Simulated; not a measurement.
# SmS2Rb, r2SCAN +U: a self-consistent calculation at fixed positions

Program: an electronic-structure code (development build), plane waves with its own PAW datasets. The cell is strained, with displaced atoms. It was generated, and needn't be a real material.

## Input

Lengths are in Å, energies in eV and positions fractional. Keys for the starting density, mixing and convergence are left out.

```yaml
crystal:
  lattice:
    - [2.11274, 3.660142, -0.001749]
    - [-2.110032, 3.658579, 0.001072]
    - [-0.006095, -2.440293, 7.763498]
  atoms:
    - { symbol: Sm, position: [0.498081, 0.493117, 0.499846] }
    - { symbol: S, position: [0.239855, 0.239993, 0.699625] }
    - { symbol: S, position: [0.767461, 0.76749, 0.30207] }
    - { symbol: Rb, position: [0.000478, 0.999866, 0.99562] }
kpoints:
  mp_grid: { grid: [5, 5, 3], shift: [0.0, 0.0, 0.0] }
magnetization:
  spin_polarized: true
scf:
  occupations: { method: fermi_dirac }
hamiltonian:
  pseudopotentials: { kind: paw }
  xc: r2scan
  hubbard:
    projectors: all-electron-ortho-atomic
    sites: [{ species: Sm, l: f, u_eff: 2.4 }]
basis:
  ecutwfc: 500
```

## Result

- Free energy: -13355.4423 eV per cell, -3338.8606 eV per atom (its zero depends on the PAW datasets)
- Energy extrapolated to zero smearing: -13355.4388 eV per cell
- Valence electrons: 37
- k-points at the start of the run: 38
- Spin: collinear
- Total spin moment of the cell: about 5.0 μB

Electrons near each atom are the smooth valence density's integral over a sphere (radii in Å: Sm 1.40, S 1.32, Rb 1.40). The spheres may overlap, only waves up to 11 Å⁻¹ are summed, and the values aren't ionic charges. The spin moments are the program's own, from other spheres that don't overlap.

| Atom | Electrons | Spin moment, μB |
|---|---|---|
| Sm 1 | 13.48 | 5.11 |
| S 2 | 5.35 | -0.09 |
| S 3 | 5.35 | -0.09 |
| Rb 4 | 7.47 | 0.00 |

Eigenvalues of the Hubbard occupation matrices (spin up; spin down):

- Sm 1 4f: 0.06 0.11 1.00 1.00 1.00 1.00 1.00; 0.00 0.00 0.00 0.00 0.01 0.01 0.02

Long-wave Fourier components of the smooth valence density, as its integral over the cell times exp(-iG·r), in electrons:

| h k l | d, Å | Re | Im |
|---|---|---|---|
| 0 0 1 | 7.763 | -9.86 | 0.22 |
| 0 0 2 | 3.882 | 9.80 | 0.39 |
| 1 1 -1 | 3.615 | -3.77 | -0.74 |
| 1 0 0 | 3.614 | -4.23 | -0.15 |
| 0 1 0 | 3.613 | -4.22 | -0.45 |
| 1 0 -1 | 3.492 | 8.12 | 0.08 |
| 1 1 0 | 3.491 | 8.03 | 0.85 |
| 0 1 -1 | 3.487 | 8.11 | 0.41 |
| 1 1 -2 | 3.099 | 18.3 | 0.04 |
| 0 1 1 | 3.098 | 18.4 | 0.35 |
| 1 0 1 | 3.096 | 18.4 | 0.07 |
| 1 0 -2 | 2.879 | -1.67 | -0.35 |
| 1 1 1 | 2.877 | -1.93 | -0.50 |
| 0 1 -2 | 2.875 | -1.68 | -0.59 |

This state isn't known to be the ground state. An open f shell has many self-consistent states, and a run often ends in a higher one.
